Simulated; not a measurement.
# As2CaZn2, a composed functional: a self-consistent calculation at fixed positions

Program: an electronic-structure code (development build), plane waves with its own PAW datasets. The cell is strained, with displaced atoms. It was generated, and needn't be a real material.

## Input

Lengths are in Å, energies in eV and positions fractional. Keys for the starting density, mixing and convergence are left out.

```yaml
crystal:
  lattice:
    - [4.166091, -0.042775, 0.060823]
    - [-2.12009, 3.635385, 0.002941]
    - [0.102444, 0.064866, 7.007508]
  atoms:
    - { symbol: As, position: [0.341357, 0.684573, 0.248649] }
    - { symbol: As, position: [0.666828, 0.34091, 0.755484] }
    - { symbol: Ca, position: [0.97684, 0.003029, 0.000184] }
    - { symbol: Zn, position: [0.351305, 0.745874, 0.635165] }
    - { symbol: Zn, position: [0.611382, 0.311455, 0.391932] }
kpoints:
  mp_grid: { grid: [5, 5, 3], shift: [0.0, 0.0, 0.5] }
magnetization:
  spin_polarized: false
scf:
  occupations: { method: fermi_dirac, width: 0.0431 }
  lower_state_search: "off"
hamiltonian:
  pseudopotentials: { kind: paw }
  xc: { exchange: { rpw86: 0.34, pbe: 0.66 }, correlation: pbe }
basis:
  ecutwfc: 420
```

## Result

- Free energy: -18218.4905 eV per cell, -3643.6981 eV per atom (its zero depends on the PAW datasets)
- Energy extrapolated to zero smearing: -18218.4904 eV per cell
- Valence electrons: 64
- k-points at the start of the run: 38
- Spin: not polarised

Electrons near each atom are the smooth valence density's integral over a sphere (radii in Å: As 1.40, Ca 1.40, Zn 1.40). The spheres may overlap, only waves up to 11 Å⁻¹ are summed, and the values aren't ionic charges.

| Atom | Electrons |
|---|---|
| As 1 | 14.20 |
| As 2 | 14.28 |
| Ca 3 | 8.49 |
| Zn 4 | 11.32 |
| Zn 5 | 11.26 |

Long-wave Fourier components of the smooth valence density, as its integral over the cell times exp(-iG·r), in electrons:

| h k l | d, Å | Re | Im |
|---|---|---|---|
| 0 0 1 | 7.004 | -6.65 | 1.30 |
| 1 -1 0 | 3.641 | -15.2 | -2.65 |
| 0 1 0 | 3.613 | -7.89 | 1.39 |
| 1 0 0 | 3.576 | -17.9 | -0.21 |
| 0 0 2 | 3.502 | -15.1 | 0.45 |
| 1 -1 1 | 3.252 | 21.4 | 1.16 |
| 0 1 1 | 3.236 | 15.4 | 0.60 |
| 1 0 1 | 3.230 | 5.01 | 2.12 |
| 1 -1 -1 | 3.209 | 3.29 | 6.13 |
| 0 1 -1 | 3.187 | 1.40 | -0.19 |
| 1 0 -1 | 3.141 | 23.0 | 0.60 |
| 1 0 2 | 2.546 | 1.90 | 0.85 |
| 1 -1 2 | 2.545 | 26.5 | 2.61 |
| 0 1 2 | 2.539 | 27.8 | -6.13 |

This state isn't known to be the ground state.
